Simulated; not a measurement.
# SbIr, r2SCAN +U with spin-orbit coupling: a self-consistent calculation at fixed positions

Program: an electronic-structure code (development build), plane waves with its own PAW datasets. The cell is a known structure type with other elements put in, at an estimated volume. It was generated, and needn't be a real material.

## Input

Lengths are in Å, energies in eV and positions fractional. Keys for the starting density, mixing and convergence are left out.

```yaml
crystal:
  lattice:
    - [3.312029, 0.0, 0.0]
    - [0.0, 3.312029, 0.0]
    - [0.0, 0.0, 3.312029]
  atoms:
    - { symbol: Sb, position: [0.0, 0.0, 0.0] }
    - { symbol: Ir, position: [0.5, 0.5, 0.5] }
kpoints:
  mp_grid: { grid: [5, 5, 5], shift: [0.5, 0.5, 0.5] }
magnetization:
  noncollinear: true
  spin_orbit: true
scf:
  occupations: { method: fermi_dirac }
hamiltonian:
  pseudopotentials: { kind: paw_fr }
  xc: r2scan
  hubbard:
    projectors: all-electron-ortho-atomic
    sites: [{ species: Ir, l: d, u_eff: 5.14 }]
basis:
  ecutwfc: 500
```

## Result

- Free energy: -18408.0533 eV per cell, -9204.0266 eV per atom (its zero depends on the PAW datasets)
- Energy extrapolated to zero smearing: -18408.0389 eV per cell
- Valence electrons: 32
- k-points at the start of the run: 10
- Spin: spinor wavefunctions, with every site's spin moment under 0.01 μB

Electrons near each atom are the smooth valence density's integral over a sphere (radii in Å: Sb 1.40, Ir 1.40). The spheres may overlap, only waves up to 11 Å⁻¹ are summed, and the values aren't ionic charges.

| Atom | Electrons |
|---|---|
| Sb 1 | 13.11 |
| Ir 2 | 16.07 |

Eigenvalues of the Hubbard occupation matrices (spin and orbital together):

- Ir 2 5d: 0.76 0.76 0.80 0.80 0.80 0.80 0.95 0.95 0.95 0.95

Long-wave Fourier components of the smooth valence density, as the integral over the cell of the density times exp(-iG·r), in electrons:

| h k l | d, Å | Re | Im |
|---|---|---|---|
| 0 0 1 | 3.312 | -1.52 | 0.00 |
| 0 1 0 | 3.312 | -1.52 | 0.00 |
| 1 0 0 | 3.312 | -1.52 | 0.00 |
| 0 1 1 | 2.342 | 14.4 | 0.00 |
| 0 1 -1 | 2.342 | 14.4 | 0.00 |
| 1 0 1 | 2.342 | 14.4 | 0.00 |
| 1 0 -1 | 2.342 | 14.4 | 0.00 |
| 1 1 0 | 2.342 | 14.4 | 0.00 |
| 1 -1 0 | 2.342 | 14.4 | 0.00 |
| 1 1 1 | 1.912 | 0.33 | 0.00 |
| 1 1 -1 | 1.912 | 0.33 | 0.00 |
| 1 -1 1 | 1.912 | 0.33 | 0.00 |
| 1 -1 -1 | 1.912 | 0.33 | 0.00 |
| 0 0 2 | 1.656 | 8.40 | 0.00 |

This state isn't known to be the ground state.
